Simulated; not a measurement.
# In2ZnTe4, PBE: a self-consistent calculation at fixed positions

Program: an electronic-structure code (development build), plane waves with its own PAW datasets. The cell is disordered. It was generated, and needn't be a real material.

## Input

Lengths are in Å, energies in eV and positions fractional. Keys for the starting density, mixing and convergence are left out.

```yaml
crystal:
  lattice:
    - [6.476855, 1.12464, 0.189209]
    - [0.619907, 6.427287, 0.523067]
    - [0.271369, -0.826213, 6.02644]
  atoms:
    - { symbol: In, position: [0.600711, 0.467497, 0.660604] }
    - { symbol: In, position: [0.348568, 0.598553, 0.169523] }
    - { symbol: Zn, position: [0.738876, 0.137121, 0.046449] }
    - { symbol: Te, position: [0.205222, 0.138389, 0.187957] }
    - { symbol: Te, position: [0.039428, 0.659302, 0.707741] }
    - { symbol: Te, position: [0.534763, 0.981574, 0.584105] }
    - { symbol: Te, position: [0.842047, 0.614407, 0.215878] }
kpoints:
  mp_grid: { grid: [3, 3, 3], shift: [0.5, 0.5, 0.0] }
magnetization:
  spin_polarized: false
scf:
  occupations: { method: fermi_dirac }
  lower_state_search: "off"
hamiltonian:
  pseudopotentials: { kind: paw }
  xc: pbe
basis:
  ecutwfc: 420
```

## Result

- Free energy: -42433.0347 eV per cell, -6061.8621 eV per atom (its zero depends on the PAW datasets)
- Energy extrapolated to zero smearing: -42432.9366 eV per cell
- Valence electrons: 102
- k-points at the start of the run: 14
- Spin: not polarised

Electrons near each atom are the smooth valence density's integral over a sphere (radii in Å: In 1.40, Zn 1.40, Te 1.40). The spheres may overlap, only waves up to 11 Å⁻¹ are summed, and the values aren't ionic charges.

| Atom | Electrons |
|---|---|
| In 1 | 11.26 |
| In 2 | 11.26 |
| Zn 3 | 10.79 |
| Te 4 | 13.91 |
| Te 5 | 13.91 |
| Te 6 | 13.89 |
| Te 7 | 13.89 |

Long-wave Fourier components of the smooth valence density, as its integral over the cell times exp(-iG·r), in electrons:

| h k l | d, Å | Re | Im |
|---|---|---|---|
| 1 0 0 | 6.326 | -4.85 | 6.14 |
| 0 1 0 | 6.231 | -8.04 | 7.74 |
| 0 0 1 | 6.068 | 2.44 | -9.29 |
| 1 1 0 | 5.193 | -10.1 | 5.68 |
| 1 0 1 | 4.529 | 2.30 | -7.01 |
| 0 1 -1 | 4.498 | 6.71 | -7.63 |
| 1 0 -1 | 4.243 | 18.4 | 4.45 |
| 0 1 1 | 4.211 | -6.96 | -10.5 |
| 1 1 -1 | 3.949 | 27.3 | -3.12 |
| 1 1 1 | 3.942 | -2.81 | 6.65 |
| 1 -1 0 | 3.940 | -8.53 | -12.0 |
| 1 -1 1 | 3.436 | 9.82 | -8.22 |
| 2 1 0 | 3.188 | -16.3 | 5.36 |
| 1 -1 -1 | 3.187 | -0.93 | 22.0 |

This state isn't known to be the ground state.
